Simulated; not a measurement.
# Li2AgAl, HSE06: a self-consistent calculation at fixed positions

Program: an electronic-structure code (development build), plane waves with its own PAW datasets. The cell matches entry 1509206 of the Crystallography Open Database, at 1.017 times its volume per atom.

## Input

Lengths are in Å, energies in eV and positions fractional. Keys for the starting density, mixing and convergence are left out.

```yaml
crystal:
  lattice:
    - [0.0, 3.193152, 3.193152]
    - [3.193152, 0.0, 3.193152]
    - [3.193152, 3.193152, 0.0]
  atoms:
    - { symbol: Li, position: [0.5, 0.5, 0.5] }
    - { symbol: Ag, position: [0.75, 0.75, 0.75] }
    - { symbol: Al, position: [0.0, 0.0, 0.0] }
    - { symbol: Li, position: [0.25, 0.25, 0.25] }
kpoints:
  mp_grid: { grid: [3, 3, 3], shift: [0, 0, 0] }
magnetization:
  spin_polarized: false
scf:
  occupations: { method: fermi_dirac }
hamiltonian:
  pseudopotentials: { kind: paw }
  xc: hse06
basis:
  ecutwfc: 420
```

## Result

The hybrid ran on the mesh above. Its free energy and density were then corrected to a 5×5×5 mesh, by adding the change that a PBE run showed between the two meshes.

- Free energy: -8542.0761 eV per cell, -2135.5190 eV per atom (its zero depends on the PAW datasets)
- Valence electrons: 28
- k-points at the start of the run: 4
- Spin: not polarised

Electrons near each atom are the smooth valence density's integral over a sphere (radii in Å: Li 1.40, Ag 1.40, Al 1.40). The spheres may overlap, only waves up to 11 Å⁻¹ are summed, and the values aren't ionic charges.

| Atom | Electrons |
|---|---|
| Li 1 | 2.75 |
| Ag 2 | 18.15 |
| Al 3 | 1.94 |
| Li 4 | 2.76 |

Long-wave Fourier components of the smooth valence density, as the integral over the cell of the density times exp(-iG·r), in electrons:

| h k l | d, Å | Re | Im |
|---|---|---|---|
| 0 0 1 | 3.687 | -1.13 | 12.3 |
| 0 1 0 | 3.687 | -1.13 | 12.3 |
| 1 0 0 | 3.687 | -1.13 | 12.3 |
| 1 1 1 | 3.687 | -1.13 | -12.3 |
| 0 1 1 | 3.193 | -12.6 | 0.00 |
| 1 0 1 | 3.193 | -12.6 | 0.00 |
| 1 1 0 | 3.193 | -12.6 | 0.00 |
| 1 2 1 | 2.258 | 12.8 | 0.00 |
| 2 1 1 | 2.258 | 12.8 | 0.00 |
| 0 1 -1 | 2.258 | 12.8 | 0.00 |
| 1 0 -1 | 2.258 | 12.8 | 0.00 |
| 1 1 2 | 2.258 | 12.8 | 0.00 |
| 1 -1 0 | 2.258 | 12.8 | 0.00 |
| 0 1 2 | 1.925 | -1.60 | -6.42 |

This state isn't known to be the ground state.
